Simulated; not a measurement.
# Na5SCoO2, PBE: a self-consistent calculation at fixed positions

Program: an electronic-structure code (development build), plane waves with its own PAW datasets. The cell matches entry 1534561 of the Crystallography Open Database, at 0.998 times its volume per atom.

## Input

Lengths are in Å, energies in eV and positions fractional. Keys for the starting density, mixing and convergence are left out.

```yaml
crystal:
  lattice:
    - [4.594868, 0.0, 0.0]
    - [0.0, 4.594868, 0.0]
    - [0.0, 0.0, 8.050537]
  atoms:
    - { symbol: Na, position: [0.0, 0.0, 0.5] }
    - { symbol: S, position: [0.5, 0.5, 0.5] }
    - { symbol: Na, position: [0.0, 0.5, 0.2558] }
    - { symbol: Na, position: [0.5, 0.0, 0.2558] }
    - { symbol: Na, position: [0.0, 0.5, 0.7442] }
    - { symbol: Na, position: [0.5, 0.0, 0.7442] }
    - { symbol: Co, position: [0.0, 0.0, 0.0] }
    - { symbol: O, position: [0.0, 0.0, 0.2187] }
    - { symbol: O, position: [0.0, 0.0, 0.7813] }
kpoints:
  mp_grid: { grid: [4, 4, 3], shift: [0.0, 0.0, 0.0] }
magnetization:
  spin_polarized: false
scf:
  occupations: { method: fermi_dirac }
  lower_state_search: "off"
hamiltonian:
  pseudopotentials: { kind: paw }
  xc: pbe
basis:
  ecutwfc: 420
```

## Result

- Free energy: -14599.1191 eV per cell, -1622.1243 eV per atom (its zero depends on the PAW datasets)
- Energy extrapolated to zero smearing: -14598.9609 eV per cell
- Valence electrons: 80
- k-points at the start of the run: 12
- Spin: not polarised

Electrons near each atom are the smooth valence density's integral over a sphere (radii in Å: Na 1.40, S 1.32, Co 1.39, O 0.95). The spheres may overlap, only waves up to 11 Å⁻¹ are summed, and the values aren't ionic charges.

| Atom | Electrons |
|---|---|
| Na 1 | 8.38 |
| S 2 | 5.26 |
| Na 3 | 8.37 |
| Na 4 | 8.37 |
| Na 5 | 8.37 |
| Na 6 | 8.37 |
| Co 7 | 17.34 |
| O 8 | 5.68 |
| O 9 | 5.68 |

Long-wave Fourier components of the smooth valence density, as its integral over the cell times exp(-iG·r), in electrons:

| h k l | d, Å | Re | Im |
|---|---|---|---|
| 0 0 1 | 8.050 | 3.33 | 0.00 |
| 0 1 0 | 4.595 | 28.9 | 0.00 |
| 1 0 0 | 4.595 | 28.9 | 0.00 |
| 0 0 2 | 4.025 | -13.5 | 0.00 |
| 0 1 1 | 3.991 | 12.8 | 0.00 |
| 0 1 -1 | 3.991 | 12.8 | 0.00 |
| 1 0 1 | 3.991 | 12.8 | 0.00 |
| 1 0 -1 | 3.991 | 12.8 | 0.00 |
| 1 1 0 | 3.249 | 4.93 | 0.00 |
| 1 -1 0 | 3.249 | 4.93 | 0.00 |
| 0 1 2 | 3.028 | 8.07 | 0.00 |
| 0 1 -2 | 3.028 | 8.07 | 0.00 |
| 1 0 2 | 3.028 | 8.07 | 0.00 |
| 1 0 -2 | 3.028 | 8.07 | 0.00 |

This state isn't known to be the ground state.
